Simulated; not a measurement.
# VF6Ag2Cr, r2SCAN: a self-consistent calculation at fixed positions

Program: an electronic-structure code (development build), plane waves with its own PAW datasets. The cell is a known structure type with other elements put in, then strained and with its atoms displaced. It was generated, and needn't be a real material.

## Input

Lengths are in Å, energies in eV and positions fractional. Keys for the starting density, mixing and convergence are left out.

```yaml
crystal:
  lattice:
    - [-0.056087, 4.073591, 3.987208]
    - [3.963458, -0.041023, 3.972145]
    - [3.944846, 4.039916, -0.022411]
  atoms:
    - { symbol: V, position: [0.032822, 0.021316, 0.98919] }
    - { symbol: F, position: [0.76902, 0.230095, 0.229701] }
    - { symbol: F, position: [0.188143, 0.779675, 0.224901] }
    - { symbol: F, position: [0.177313, 0.783834, 0.803515] }
    - { symbol: F, position: [0.808699, 0.20413, 0.786584] }
    - { symbol: F, position: [0.229139, 0.232745, 0.759841] }
    - { symbol: F, position: [0.765083, 0.815476, 0.195898] }
    - { symbol: Ag, position: [0.240976, 0.255225, 0.232667] }
    - { symbol: Ag, position: [0.754112, 0.751303, 0.749701] }
    - { symbol: Cr, position: [0.481786, 0.533222, 0.481966] }
kpoints:
  mp_grid: { grid: [4, 4, 4], shift: [0.5, 0.5, 0.5] }
magnetization:
  spin_polarized: false
scf:
  occupations: { method: fermi_dirac }
  lower_state_search: "off"
hamiltonian:
  pseudopotentials: { kind: paw }
  xc: r2scan
basis:
  ecutwfc: 500
```

## Result

- Free energy: -26362.1380 eV per cell, -2636.2138 eV per atom (its zero depends on the PAW datasets)
- Energy extrapolated to zero smearing: -26362.0038 eV per cell
- Valence electrons: 107
- k-points at the start of the run: 32
- Spin: not polarised

Electrons near each atom are the smooth valence density's integral over a sphere (radii in Å: V 1.40, F 0.96, Ag 1.40, Cr 1.40). The spheres may overlap, only waves up to 11 Å⁻¹ are summed, and the values aren't ionic charges.

| Atom | Electrons |
|---|---|
| V 1 | 16.13 |
| F 2 | 6.78 |
| F 3 | 6.88 |
| F 4 | 6.82 |
| F 5 | 6.80 |
| F 6 | 6.87 |
| F 7 | 6.76 |
| Ag 8 | 17.81 |
| Ag 9 | 17.80 |
| Cr 10 | 12.80 |

Long-wave Fourier components of the smooth valence density, as its integral over the cell times exp(-iG·r), in electrons:

| h k l | d, Å | Re | Im |
|---|---|---|---|
| 1 0 0 | 4.678 | 9.63 | -2.56 |
| 0 1 0 | 4.654 | 6.93 | 0.62 |
| 0 0 1 | 4.626 | 8.40 | -0.60 |
| 1 1 1 | 4.591 | 3.61 | -2.79 |
| 1 0 1 | 4.077 | 4.43 | 2.04 |
| 1 1 0 | 3.991 | 2.91 | -0.34 |
| 0 1 1 | 3.982 | 3.87 | -1.04 |
| 1 -1 0 | 2.875 | 33.5 | 3.37 |
| 0 1 -1 | 2.855 | 32.6 | -3.78 |
| 2 1 1 | 2.849 | 32.3 | 0.68 |
| 1 0 -1 | 2.832 | 32.4 | -3.87 |
| 1 1 2 | 2.822 | 31.9 | 4.65 |
| 1 2 1 | 2.805 | 30.9 | -1.61 |
| 2 0 1 | 2.462 | -8.45 | -4.47 |

This state isn't known to be the ground state.
